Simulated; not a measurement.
# PbAg2Cl6, LDA with spin-orbit coupling: a self-consistent calculation at fixed positions

Program: an electronic-structure code (development build), plane waves with its own PAW datasets. The cell is a known structure type with other elements put in, at an estimated volume. It was generated, and needn't be a real material.

## Input

Lengths are in Å, energies in eV and positions fractional. Keys for the starting density, mixing and convergence are left out.

```yaml
crystal:
  lattice:
    - [6.770594, 0.0, 0.0]
    - [-3.385297, 5.863512, 0.0]
    - [-3.385297, 1.954504, 5.744391]
  atoms:
    - { symbol: Pb, position: [0.5, 0.5, 0.5001] }
    - { symbol: Ag, position: [0.7657, 0.2343, 0.297] }
    - { symbol: Ag, position: [0.2343, 0.7657, 0.703] }
    - { symbol: Cl, position: [0.37217, 0.26833, 0.25641] }
    - { symbol: Cl, position: [0.73167, 0.84743, 0.25641] }
    - { symbol: Cl, position: [0.15257, 0.62783, 0.25641] }
    - { symbol: Cl, position: [0.62783, 0.73167, 0.74359] }
    - { symbol: Cl, position: [0.26833, 0.15257, 0.74359] }
    - { symbol: Cl, position: [0.84743, 0.37217, 0.74359] }
kpoints:
  mp_grid: { grid: [3, 3, 3], shift: [0.0, 0.0, 0.5] }
magnetization:
  noncollinear: true
  spin_orbit: true
scf:
  occupations: { method: fermi_dirac }
hamiltonian:
  pseudopotentials: { kind: paw_fr }
  xc: lda
basis:
  ecutwfc: 420
```

## Result

- Free energy: -32827.7464 eV per cell, -3647.5274 eV per atom (its zero depends on the PAW datasets)
- Energy extrapolated to zero smearing: -32827.7463 eV per cell
- Valence electrons: 94
- k-points at the start of the run: 14
- Spin: spinor wavefunctions, with every site's spin moment under 0.01 μB

Electrons near each atom are the smooth valence density's integral over a sphere (radii in Å: Pb 1.40, Ag 1.40, Cl 1.28). The spheres may overlap, only waves up to 11 Å⁻¹ are summed, and the values aren't ionic charges.

| Atom | Electrons |
|---|---|
| Pb 1 | 12.30 |
| Ag 2 | 17.80 |
| Ag 3 | 17.80 |
| Cl 4 | 6.18 |
| Cl 5 | 6.18 |
| Cl 6 | 6.18 |
| Cl 7 | 6.18 |
| Cl 8 | 6.18 |
| Cl 9 | 6.18 |

Long-wave Fourier components of the smooth valence density, as its integral over the cell times exp(-iG·r), in electrons:

| h k l | d, Å | Re | Im |
|---|---|---|---|
| 0 0 1 | 5.744 | -22.4 | 0.01 |
| 0 1 0 | 5.551 | -10.5 | 0.00 |
| 1 0 0 | 5.551 | -10.5 | 0.00 |
| 1 -1 -1 | 5.551 | -10.6 | -0.01 |
| 0 1 1 | 4.848 | -14.9 | -0.01 |
| 1 0 -1 | 4.848 | -14.9 | 0.01 |
| 1 -1 0 | 4.848 | -14.9 | 0.00 |
| 0 1 -1 | 3.472 | 29.5 | 0.01 |
| 1 -1 -2 | 3.472 | 29.5 | 0.01 |
| 1 0 1 | 3.472 | 29.5 | -0.01 |
| 1 1 0 | 3.385 | 24.9 | 0.00 |
| 1 -2 -1 | 3.385 | 24.9 | 0.01 |
| 2 -1 -1 | 3.385 | 24.9 | 0.01 |
| 0 1 2 | 2.971 | 5.85 | 0.01 |

This state isn't known to be the ground state.
